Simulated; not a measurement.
# O6F2Be4B2, r2SCAN: a self-consistent calculation at fixed positions

Program: an electronic-structure code (development build), plane waves with its own PAW datasets. The cell is a crystal's, with a point defect. It was generated, and needn't be a real material. It carries a charge of +2 e.

## Input

Lengths are in Å, energies in eV and positions fractional. Keys for the starting density, mixing and convergence are left out.

```yaml
crystal:
  lattice:
    - [3.91661, 2.307049, 0.023966]
    - [3.879774, -2.24326, 0.010505]
    - [2.554017, -0.004015, -8.597283]
  atoms:
    - { symbol: O, position: [0.086593, 0.934005, 0.247432] }
    - { symbol: O, position: [0.942274, 0.075394, 0.727304] }
    - { symbol: O, position: [0.522572, 0.967468, 0.011174] }
    - { symbol: F, position: [0.000295, 0.509273, 0.489068] }
    - { symbol: Be, position: [0.44381, 0.938935, 0.187889] }
    - { symbol: Be, position: [0.039939, 0.585365, 0.32543] }
    - { symbol: Be, position: [0.574697, 0.031156, 0.801153] }
    - { symbol: Be, position: [0.940632, 0.467712, 0.666231] }
    - { symbol: B, position: [0.767408, 0.214389, 0.251029] }
    - { symbol: B, position: [0.277687, 0.738097, 0.7502] }
    - { symbol: F, position: [0.584327, 0.734357, 0.744136] }
    - { symbol: O, position: [0.214933, 0.418933, 0.754295] }
    - { symbol: O, position: [0.472543, 0.238584, 0.253807] }
    - { symbol: O, position: [0.7787, 0.534235, 0.248142] }
kpoints:
  mp_grid: { grid: [5, 5, 2], shift: [0.0, 0.0, 0.5] }
magnetization:
  spin_polarized: false
scf:
  occupations: { method: fermi_dirac }
  lower_state_search: "off"
hamiltonian:
  pseudopotentials: { kind: paw }
  xc: r2scan
total_charge: 2
basis:
  ecutwfc: 500
```

## Result

- Free energy: -5732.7562 eV per cell, -409.4826 eV per atom (its zero depends on the PAW datasets)
- Energy extrapolated to zero smearing: -5732.6280 eV per cell
- Valence electrons: 62
- k-points at the start of the run: 25
- Spin: not polarised

Electrons near each atom are the smooth valence density's integral over a sphere (radii in Å: O 0.95, F 0.96, Be 1.31, B 1.15). The spheres may overlap, only waves up to 11 Å⁻¹ are summed, and the values aren't ionic charges.

| Atom | Electrons |
|---|---|
| O 1 | 5.92 |
| O 2 | 5.78 |
| O 3 | 5.43 |
| F 4 | 6.87 |
| Be 5 | 4.45 |
| Be 6 | 4.90 |
| Be 7 | 3.77 |
| Be 8 | 5.12 |
| B 9 | 5.36 |
| B 10 | 3.94 |
| F 11 | 6.95 |
| O 12 | 5.81 |
| O 13 | 5.94 |
| O 14 | 5.78 |

Long-wave Fourier components of the smooth valence density, as the integral over the cell of the density times exp(-iG·r), in electrons:

| h k l | d, Å | Re | Im |
|---|---|---|---|
| 0 0 1 | 8.608 | -2.31 | -0.20 |
| 0 0 2 | 4.304 | -26.4 | -1.70 |
| 1 0 0 | 3.918 | 2.31 | 2.17 |
| 0 1 0 | 3.858 | -1.29 | 0.69 |
| 1 1 1 | 3.849 | 2.46 | -2.68 |
| 1 0 1 | 3.773 | -8.62 | 0.42 |
| 1 1 0 | 3.741 | -9.19 | -2.25 |
| 0 1 1 | 3.735 | 6.38 | -0.16 |
| 1 0 -1 | 3.389 | -14.9 | 0.09 |
| 0 1 -1 | 3.339 | 15.0 | 1.71 |
| 1 1 2 | 3.323 | -14.6 | 0.72 |
| 1 0 2 | 3.127 | 1.63 | -0.36 |
| 1 1 -1 | 3.126 | -1.20 | 1.45 |
| 0 1 2 | 3.114 | -0.86 | -0.94 |

This state isn't known to be the ground state.
